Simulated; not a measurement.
# Pb2SrAl2, PBE: a self-consistent calculation at fixed positions

Program: an electronic-structure code (development build), plane waves with its own PAW datasets. The cell is strained, with displaced atoms. It was generated, and needn't be a real material.

## Input

Lengths are in Å, energies in eV and positions fractional. Keys for the starting density, mixing and convergence are left out.

```yaml
crystal:
  lattice:
    - [0.016734, 4.531686, 0.036403]
    - [4.423202, 0.016734, 0.107226]
    - [2.085455, 2.228543, -5.516831]
  atoms:
    - { symbol: Pb, position: [0.395847, 0.348301, 0.228076] }
    - { symbol: Pb, position: [0.581833, 0.588823, 0.744301] }
    - { symbol: Sr, position: [0.945349, 0.032869, 0.981211] }
    - { symbol: Al, position: [0.721437, 0.212821, 0.527308] }
    - { symbol: Al, position: [0.271765, 0.738785, 0.502267] }
kpoints:
  mp_grid: { grid: [4, 4, 3], shift: [0.5, 0.5, 0.0] }
magnetization:
  spin_polarized: false
scf:
  occupations: { method: fermi_dirac, width: 0.0571 }
  lower_state_search: "off"
hamiltonian:
  pseudopotentials: { kind: paw }
  xc: pbe
basis:
  ecutwfc: 420
```

## Result

- Free energy: -28429.2428 eV per cell, -5685.8486 eV per atom (its zero depends on the PAW datasets)
- Energy extrapolated to zero smearing: -28429.2293 eV per cell
- Valence electrons: 44
- k-points at the start of the run: 24
- Spin: not polarised

Electrons near each atom are the smooth valence density's integral over a sphere (radii in Å: Pb 1.40, Sr 1.40, Al 1.40). The spheres may overlap, only waves up to 11 Å⁻¹ are summed, and the values aren't ionic charges.

| Atom | Electrons |
|---|---|
| Pb 1 | 12.41 |
| Pb 2 | 12.59 |
| Sr 3 | 8.15 |
| Al 4 | 2.31 |
| Al 5 | 2.33 |

Long-wave Fourier components of the smooth valence density, as its integral over the cell times exp(-iG·r), in electrons:

| h k l | d, Å | Re | Im |
|---|---|---|---|
| 0 0 1 | 5.583 | 4.93 | 1.35 |
| 1 0 0 | 4.222 | -10.9 | 1.01 |
| 0 1 0 | 4.179 | -7.67 | -4.13 |
| 1 0 1 | 4.176 | -5.71 | 1.02 |
| 0 1 1 | 4.043 | -7.28 | -4.48 |
| 1 1 1 | 3.175 | 18.2 | 6.60 |
| 1 -1 0 | 3.153 | 18.3 | 0.79 |
| 0 1 -1 | 2.917 | 13.5 | -0.42 |
| 1 0 -1 | 2.899 | 11.9 | 0.88 |
| 1 0 2 | 2.854 | 14.2 | 5.04 |
| 1 1 0 | 2.816 | 8.00 | 1.52 |
| 0 0 2 | 2.792 | -8.99 | -1.55 |
| 0 1 2 | 2.782 | 12.5 | 3.39 |
| 1 -1 1 | 2.773 | 2.22 | 2.48 |

This state isn't known to be the ground state.
